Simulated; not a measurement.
# ScO2Cu, ωPBEh: a self-consistent calculation at fixed positions

Program: an electronic-structure code (development build), plane waves with its own PAW datasets. The cell is strained, with displaced atoms. It was generated, and needn't be a real material.

## Input

Lengths are in Å, energies in eV and positions fractional. Keys for the starting density, mixing and convergence are left out.

```yaml
crystal:
  lattice:
    - [1.621421, 2.812695, -0.004422]
    - [-1.628048, 2.816521, 0.002666]
    - [-1.638397, 0.938316, 5.766369]
  atoms:
    - { symbol: Sc, position: [0.530511, 0.9525, 0.517692], spin: 0.0 }
    - { symbol: O, position: [0.100975, 0.785805, 0.320449], spin: 0.0 }
    - { symbol: O, position: [0.904275, 0.210837, 0.688419], spin: 0.0 }
    - { symbol: Cu, position: [0.018708, 0.988799, 0.005219], spin: 1.0 }
kpoints:
  mp_grid: { grid: [4, 4, 2], shift: [0, 0, 0] }
magnetization:
  spin_polarized: true
scf:
  occupations: { method: gaussian, width: 0.0314 }
hamiltonian:
  pseudopotentials: { kind: paw }
  xc: wpbeh
basis:
  ecutwfc: 420
```

## Result

The hybrid ran on the mesh above. Its free energy and density were then corrected to a 6×7×3 mesh, by adding the change that a PBE run showed between the two meshes.

- Free energy: -9901.3524 eV per cell, -2475.3381 eV per atom (its zero depends on the PAW datasets)
- Valence electrons: 42
- k-points at the start of the run: 20
- Spin: collinear, with every site's spin moment under 0.01 μB

Electrons near each atom are the smooth valence density's integral over a sphere (radii in Å: Sc 1.40, O 0.95, Cu 1.40). The spheres may overlap, only waves up to 11 Å⁻¹ are summed, and the values aren't ionic charges.

| Atom | Electrons |
|---|---|
| Sc 1 | 9.80 |
| O 2 | 5.77 |
| O 3 | 5.82 |
| Cu 4 | 19.08 |

Long-wave Fourier components of the smooth valence density, as its integral over the cell times exp(-iG·r), in electrons:

| h k l | d, Å | Re | Im |
|---|---|---|---|
| 0 0 1 | 5.763 | 3.96 | 0.52 |
| 0 0 2 | 2.881 | 14.3 | -1.94 |
| 0 1 1 | 2.782 | 15.2 | -0.68 |
| 1 1 0 | 2.778 | 14.7 | -1.33 |
| 1 0 0 | 2.773 | 15.2 | -0.64 |
| 1 0 -1 | 2.677 | 21.0 | -1.61 |
| 1 1 1 | 2.676 | 21.8 | -1.20 |
| 0 1 0 | 2.676 | 21.1 | 2.63 |
| 0 1 2 | 2.364 | 11.3 | 0.76 |
| 1 1 -1 | 2.359 | 11.0 | 0.74 |
| 1 0 1 | 2.352 | 11.0 | -3.12 |
| 1 0 -2 | 2.186 | 0.96 | -1.06 |
| 1 1 2 | 2.182 | 0.82 | -0.41 |
| 0 1 -1 | 2.180 | 1.26 | -0.81 |

This state isn't known to be the ground state.
